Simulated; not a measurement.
# SbO2, a composed functional: a self-consistent calculation at fixed positions

Program: an electronic-structure code (development build), plane waves with its own PAW datasets. The cell is a known structure type with other elements put in, then strained and with its atoms displaced. It was generated, and needn't be a real material.

## Input

Lengths are in Å, energies in eV and positions fractional. Keys for the starting density, mixing and convergence are left out.

```yaml
crystal:
  lattice:
    - [-0.036778, 2.890849, 2.780578]
    - [2.663007, 0.123132, 2.620669]
    - [2.692597, 2.76053, 0.093541]
  atoms:
    - { symbol: Sb, position: [0.001539, 0.978592, 0.939315] }
    - { symbol: O, position: [0.234871, 0.256687, 0.279052] }
    - { symbol: O, position: [0.779254, 0.699157, 0.745527] }
kpoints:
  mp_grid: { grid: [3, 4, 4], shift: [0, 0, 0] }
magnetization:
  spin_polarized: false
scf:
  occupations: { method: fermi_dirac, width: 0.0203 }
hamiltonian:
  pseudopotentials: { kind: paw }
  xc:
    exchange: pbe
    correlation: pbe
    exx: { coeff: 0.242, omega: 0.235 }
basis:
  ecutwfc: 420
```

## Result

The hybrid ran on the mesh above. Its free energy and density were then corrected to a 6×6×6 mesh, by adding the change that a PBE run showed between the two meshes.

- Free energy: -7619.9166 eV per cell, -2539.9722 eV per atom (its zero depends on the PAW datasets)
- Valence electrons: 27
- k-points at the start of the run: 26
- Spin: not polarised

Electrons near each atom are the smooth valence density's integral over a sphere (radii in Å: Sb 1.40, O 0.95). The spheres may overlap, only waves up to 11 Å⁻¹ are summed, and the values aren't ionic charges.

| Atom | Electrons |
|---|---|
| Sb 1 | 12.96 |
| O 2 | 5.70 |
| O 3 | 5.64 |

Long-wave Fourier components of the smooth valence density, as its integral over the cell times exp(-iG·r), in electrons:

| h k l | d, Å | Re | Im |
|---|---|---|---|
| 1 0 0 | 3.246 | 10.6 | -0.17 |
| 1 1 1 | 3.187 | 9.38 | 4.38 |
| 0 0 1 | 3.045 | 7.26 | 3.25 |
| 0 1 0 | 2.999 | 7.05 | 0.95 |
| 1 0 1 | 2.755 | -0.87 | 4.00 |
| 0 1 1 | 2.696 | -1.05 | 3.46 |
| 1 1 0 | 2.645 | -0.40 | 0.21 |
| 2 1 1 | 2.004 | 11.3 | 2.69 |
| 1 -1 0 | 1.927 | 11.0 | -1.80 |
| 1 1 2 | 1.926 | 9.08 | 4.07 |
| 1 0 -1 | 1.911 | 10.6 | -1.94 |
| 1 2 1 | 1.865 | 9.43 | 4.07 |
| 0 1 -1 | 1.825 | 10.3 | -0.15 |
| 2 0 1 | 1.701 | 3.76 | 1.89 |

This state isn't known to be the ground state.
